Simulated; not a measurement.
# Ag2La2Sb4, a composed functional: a self-consistent calculation at fixed positions

Program: an electronic-structure code (development build), plane waves with its own PAW datasets. The cell matches entry 1509437 of the Crystallography Open Database, at 0.981 times its volume per atom.

## Input

Lengths are in Å, energies in eV and positions fractional. Keys for the starting density, mixing and convergence are left out.

```yaml
crystal:
  lattice:
    - [4.33043, 0.0, 0.0]
    - [0.0, 4.33043, 0.0]
    - [0.0, 0.0, 10.7163]
  atoms:
    - { symbol: Ag, position: [0.75, 0.25, 0.0] }
    - { symbol: Ag, position: [0.25, 0.75, 0.0] }
    - { symbol: La, position: [0.25, 0.25, 0.7651] }
    - { symbol: La, position: [0.75, 0.75, 0.2349] }
    - { symbol: Sb, position: [0.25, 0.25, 0.322] }
    - { symbol: Sb, position: [0.75, 0.75, 0.678] }
    - { symbol: Sb, position: [0.75, 0.25, 0.5] }
    - { symbol: Sb, position: [0.25, 0.75, 0.5] }
kpoints:
  mp_grid: { grid: [4, 4, 2], shift: [0.5, 0.5, 0.5] }
magnetization:
  spin_polarized: false
scf:
  occupations: { method: gaussian, width: 0.2005 }
  lower_state_search: "off"
hamiltonian:
  pseudopotentials: { kind: paw }
  xc: { exchange: r2scan, correlation: pbesol }
basis:
  ecutwfc: 500
```

## Result

- Free energy: -53807.1356 eV per cell, -6725.8920 eV per atom (its zero depends on the PAW datasets)
- Energy extrapolated to zero smearing: -53807.0729 eV per cell
- Valence electrons: 120
- k-points at the start of the run: 3
- Spin: not polarised

Electrons near each atom are the smooth valence density's integral over a sphere (radii in Å: Ag 1.40, La 1.40, Sb 1.40). The spheres may overlap, only waves up to 11 Å⁻¹ are summed, and the values aren't ionic charges.

| Atom | Electrons |
|---|---|
| Ag 1 | 18.01 |
| Ag 2 | 18.01 |
| La 3 | 8.24 |
| La 4 | 8.24 |
| Sb 5 | 13.37 |
| Sb 6 | 13.37 |
| Sb 7 | 13.30 |
| Sb 8 | 13.30 |

Long-wave Fourier components of the smooth valence density, as its integral over the cell times exp(-iG·r), in electrons:

| h k l | d, Å | Re | Im |
|---|---|---|---|
| 0 0 1 | 10.716 | -2.36 | 0.00 |
| 0 0 2 | 5.358 | 27.3 | 0.00 |
| 0 1 1 | 4.015 | -7.90 | 0.00 |
| 0 1 -1 | 4.015 | 7.90 | 0.00 |
| 1 0 1 | 4.015 | -7.90 | 0.00 |
| 1 0 -1 | 4.015 | 7.90 | 0.00 |
| 0 0 3 | 3.572 | 25.2 | 0.00 |
| 0 1 2 | 3.368 | 17.0 | 0.00 |
| 0 1 -2 | 3.368 | -17.0 | 0.00 |
| 1 0 2 | 3.368 | 17.0 | 0.00 |
| 1 0 -2 | 3.368 | -17.0 | 0.00 |
| 1 1 0 | 3.062 | 17.5 | 0.00 |
| 1 -1 0 | 3.062 | -17.5 | 0.00 |
| 1 1 1 | 2.944 | 14.3 | 0.00 |

This state isn't known to be the ground state.
